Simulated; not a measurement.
# Pt12Lu4, r2SCAN: a self-consistent calculation at fixed positions

Program: an electronic-structure code (development build), plane waves with its own PAW datasets. The cell is a slab in vacuum. It was generated, and needn't be a real material.

## Input

Lengths are in Å, energies in eV and positions fractional. Keys for the starting density, mixing and convergence are left out.

```yaml
crystal:
  lattice:
    - [5.877751, 0.0, 0.0]
    - [-0.130125, -4.052548, 0.0]
    - [0.0, 0.0, 22.477457]
  atoms:
    - { symbol: Pt, position: [0.090497, 0.56116, 0.032599] }
    - { symbol: Pt, position: [0.588003, 0.545045, 0.158262] }
    - { symbol: Pt, position: [0.103865, 0.609763, 0.294145] }
    - { symbol: Pt, position: [0.603044, 0.622497, 0.420172] }
    - { symbol: Pt, position: [0.638036, 0.518306, 0.037134] }
    - { symbol: Pt, position: [0.123568, 0.563929, 0.160613] }
    - { symbol: Pt, position: [0.608874, 0.597538, 0.287174] }
    - { symbol: Pt, position: [0.090245, 0.65645, 0.423728] }
    - { symbol: Pt, position: [0.881198, 0.055505, 0.096823] }
    - { symbol: Pt, position: [0.357026, 0.06328, 0.22329] }
    - { symbol: Pt, position: [0.847921, 0.140689, 0.361953] }
    - { symbol: Pt, position: [0.35137, 0.177796, 0.483329] }
    - { symbol: Lu, position: [0.382281, 0.044375, 0.096008] }
    - { symbol: Lu, position: [0.881813, 0.076008, 0.228149] }
    - { symbol: Lu, position: [0.361056, 0.116202, 0.361558] }
    - { symbol: Lu, position: [0.855778, 0.165678, 0.489494] }
kpoints:
  mp_grid: { grid: [3, 5, 1], shift: [0.0, 0.5, 0.0] }
magnetization:
  spin_polarized: false
scf:
  occupations: { method: fermi_dirac, width: 0.0422 }
  lower_state_search: "off"
hamiltonian:
  pseudopotentials: { kind: paw }
  xc: r2scan
basis:
  ecutwfc: 500
```

## Result

- Free energy: -209426.3801 eV per cell, -13089.1488 eV per atom (its zero depends on the PAW datasets)
- Energy extrapolated to zero smearing: -209426.3398 eV per cell
- Valence electrons: 316
- k-points at the start of the run: 8
- Spin: not polarised

Electrons near each atom are the smooth valence density's integral over a sphere (radii in Å: Pt 1.40, Lu 1.40). The spheres may overlap, only waves up to 11 Å⁻¹ are summed, and the values aren't ionic charges.

| Atom | Electrons |
|---|---|
| Pt 1 | 16.86 |
| Pt 2 | 17.07 |
| Pt 3 | 17.01 |
| Pt 4 | 17.05 |
| Pt 5 | 16.94 |
| Pt 6 | 17.03 |
| Pt 7 | 16.97 |
| Pt 8 | 17.02 |
| Pt 9 | 16.98 |
| Pt 10 | 17.04 |
| Pt 11 | 17.02 |
| Pt 12 | 16.93 |
| Lu 13 | 23.07 |
| Lu 14 | 23.02 |
| Lu 15 | 23.05 |
| Lu 16 | 22.84 |

Long-wave Fourier components of the smooth valence density, as its integral over the cell times exp(-iG·r), in electrons:

| h k l | d, Å | Re | Im |
|---|---|---|---|
| 0 0 1 | 22.477 | -15.0 | -192 |
| 0 0 2 | 11.239 | 14.9 | -3.70 |
| 0 0 3 | 7.492 | -18.2 | -66.6 |
| 1 0 0 | 5.875 | 2.57 | 0.98 |
| 1 0 1 | 5.684 | -7.11 | -2.81 |
| 1 0 -1 | 5.684 | -0.83 | -5.39 |
| 0 0 4 | 5.619 | 6.72 | -1.58 |
| 1 0 2 | 5.206 | 0.99 | 5.54 |
| 1 0 -2 | 5.206 | 1.96 | 3.80 |
| 1 0 3 | 4.623 | -11.3 | 8.37 |
| 1 0 -3 | 4.623 | 2.34 | -15.2 |
| 0 0 5 | 4.495 | -14.3 | -35.4 |
| 1 0 4 | 4.061 | 21.3 | 22.9 |
| 1 0 -4 | 4.061 | 22.5 | 13.0 |

This state isn't known to be the ground state.
